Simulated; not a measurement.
# SbO2Er2, LDA: a self-consistent calculation at fixed positions

Program: an electronic-structure code (development build), plane waves with its own PAW datasets. The cell is a known structure type with other elements put in, at an estimated volume. It was generated, and needn't be a real material.

## Input

Lengths are in Å, energies in eV and positions fractional. Keys for the starting density, mixing and convergence are left out.

```yaml
crystal:
  lattice:
    - [0.0, 3.876156, 0.0]
    - [3.876156, 0.0, 0.0]
    - [1.938078, 1.938078, -6.616613]
  atoms:
    - { symbol: Sb, position: [0.0, 0.0, 0.0] }
    - { symbol: O, position: [0.25, 0.75, 0.5] }
    - { symbol: O, position: [0.75, 0.25, 0.5] }
    - { symbol: Er, position: [0.344, 0.344, 0.312] }
    - { symbol: Er, position: [0.656, 0.656, 0.688] }
kpoints:
  mp_grid: { grid: [5, 5, 3], shift: [0.5, 0.5, 0.5] }
magnetization:
  spin_polarized: false
scf:
  occupations: { method: fermi_dirac }
  lower_state_search: "off"
hamiltonian:
  pseudopotentials: { kind: paw }
  xc: lda
basis:
  ecutwfc: 420
```

## Result

- Free energy: -31176.6566 eV per cell, -6235.3313 eV per atom (its zero depends on the PAW datasets)
- Energy extrapolated to zero smearing: -31176.1195 eV per cell
- Valence electrons: 71
- k-points at the start of the run: 24
- Spin: not polarised

Electrons near each atom are the smooth valence density's integral over a sphere (radii in Å: Sb 1.40, O 0.95, Er 1.40). The spheres may overlap, only waves up to 11 Å⁻¹ are summed, and the values aren't ionic charges.

| Atom | Electrons |
|---|---|
| Sb 1 | 13.05 |
| O 2 | 5.62 |
| O 3 | 5.62 |
| Er 4 | 20.03 |
| Er 5 | 20.03 |

Long-wave Fourier components of the smooth valence density, as its integral over the cell times exp(-iG·r), in electrons:

| h k l | d, Å | Re | Im |
|---|---|---|---|
| 0 0 1 | 6.617 | -13.3 | 0.00 |
| 0 1 0 | 3.720 | -7.79 | 0.00 |
| 0 1 1 | 3.720 | -7.79 | 0.00 |
| 1 0 0 | 3.720 | -7.79 | 0.00 |
| 1 0 1 | 3.720 | -7.79 | 0.00 |
| 0 0 2 | 3.308 | -2.83 | 0.00 |
| 0 1 2 | 2.912 | 36.5 | 0.00 |
| 0 1 -1 | 2.912 | 36.5 | 0.00 |
| 1 0 2 | 2.912 | 36.5 | 0.00 |
| 1 0 -1 | 2.912 | 36.5 | 0.00 |
| 1 1 1 | 2.741 | 27.0 | 0.00 |
| 1 -1 0 | 2.741 | 27.0 | 0.00 |
| 1 1 0 | 2.532 | 5.73 | 0.00 |
| 1 1 2 | 2.532 | 5.73 | 0.00 |

This state isn't known to be the ground state.
